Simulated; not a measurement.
# Ag2O4Co2, r2SCAN +U: a self-consistent calculation at fixed positions

Program: an electronic-structure code (development build), plane waves with its own PAW datasets. The cell is a known structure type with other elements put in, at an estimated volume. It was generated, and needn't be a real material.

## Input

Lengths are in Å, energies in eV and positions fractional. Keys for the starting density, mixing and convergence are left out.

```yaml
crystal:
  lattice:
    - [0.0, 4.84268633, 0.0]
    - [4.84268633, 0.0, 0.0]
    - [2.42134267, 2.42134267, -4.40633135]
  atoms:
    - { symbol: Ag, position: [0.0, 0.0, 0.0], spin: 0.0 }
    - { symbol: Ag, position: [0.75, 0.25, 0.5], spin: 0.0 }
    - { symbol: O, position: [0.375, 0.415, 0.75], spin: 0.0 }
    - { symbol: O, position: [0.585, 0.125, 0.25], spin: 0.0 }
    - { symbol: O, position: [0.875, 0.835, 0.75], spin: 0.0 }
    - { symbol: O, position: [0.165, 0.625, 0.25], spin: 0.0 }
    - { symbol: Co, position: [0.5, 0.5, 0.0], spin: 3.0 }
    - { symbol: Co, position: [0.25, 0.75, 0.5], spin: 3.0 }
kpoints:
  mp_grid: { grid: [4, 4, 4], shift: [0.0, 0.0, 0.5] }
magnetization:
  spin_polarized: true
scf:
  occupations: { method: fermi_dirac }
  lower_state_search: full
hamiltonian:
  pseudopotentials: { kind: paw }
  xc: r2scan
  hubbard:
    projectors: all-electron-ortho-atomic
    sites: [{ species: Co, l: d, u_eff: 4.62 }]
basis:
  ecutwfc: 500
```

## Result

- Free energy: -27736.8291 eV per cell, -3467.1036 eV per atom (its zero depends on the PAW datasets)
- Energy extrapolated to zero smearing: -27736.7605 eV per cell
- Valence electrons: 96
- k-points at the start of the run: 32 (the crystal's symmetry wasn't imposed)
- Spin: collinear
- Total spin moment of the cell: about 4.1 μB

Electrons near each atom are the smooth valence density's integral over a sphere (radii in Å: Ag 1.40, O 0.95, Co 1.39). The spheres may overlap, only waves up to 11 Å⁻¹ are summed, and the values aren't ionic charges. The spin moments are the program's own, from other spheres that don't overlap.

| Atom | Electrons | Spin moment, μB |
|---|---|---|
| Ag 1 | 18.15 | -0.28 |
| Ag 2 | 18.15 | -0.28 |
| O 3 | 5.70 | -0.17 |
| O 4 | 5.70 | -0.17 |
| O 5 | 5.70 | -0.17 |
| O 6 | 5.70 | -0.17 |
| Co 7 | 16.92 | 2.40 |
| Co 8 | 16.92 | 2.40 |

Long-wave Fourier components of the smooth valence density, as the integral over the cell of the density times exp(-iG·r), in electrons:

| h k l | d, Å | Re | Im |
|---|---|---|---|
| 0 1 0 | 4.244 | -0.85 | 0.85 |
| 1 0 0 | 4.244 | -0.85 | -0.85 |
| 0 1 1 | 4.244 | -0.85 | -0.85 |
| 1 0 1 | 4.244 | -0.85 | 0.85 |
| 1 1 0 | 2.704 | 46.8 | 16.2 |
| 1 -1 1 | 2.704 | 46.8 | 16.2 |
| 1 -1 -1 | 2.704 | 46.8 | -16.2 |
| 1 1 2 | 2.704 | 46.8 | -16.2 |
| 0 1 -1 | 2.512 | 0.99 | 0.99 |
| 1 0 -1 | 2.512 | 0.99 | -0.99 |
| 0 1 2 | 2.512 | 0.99 | -0.99 |
| 1 0 2 | 2.512 | 0.99 | 0.99 |
| 0 2 1 | 2.421 | 29.1 | 0.00 |
| 2 0 1 | 2.421 | 29.1 | 0.00 |

This state isn't known to be the ground state.
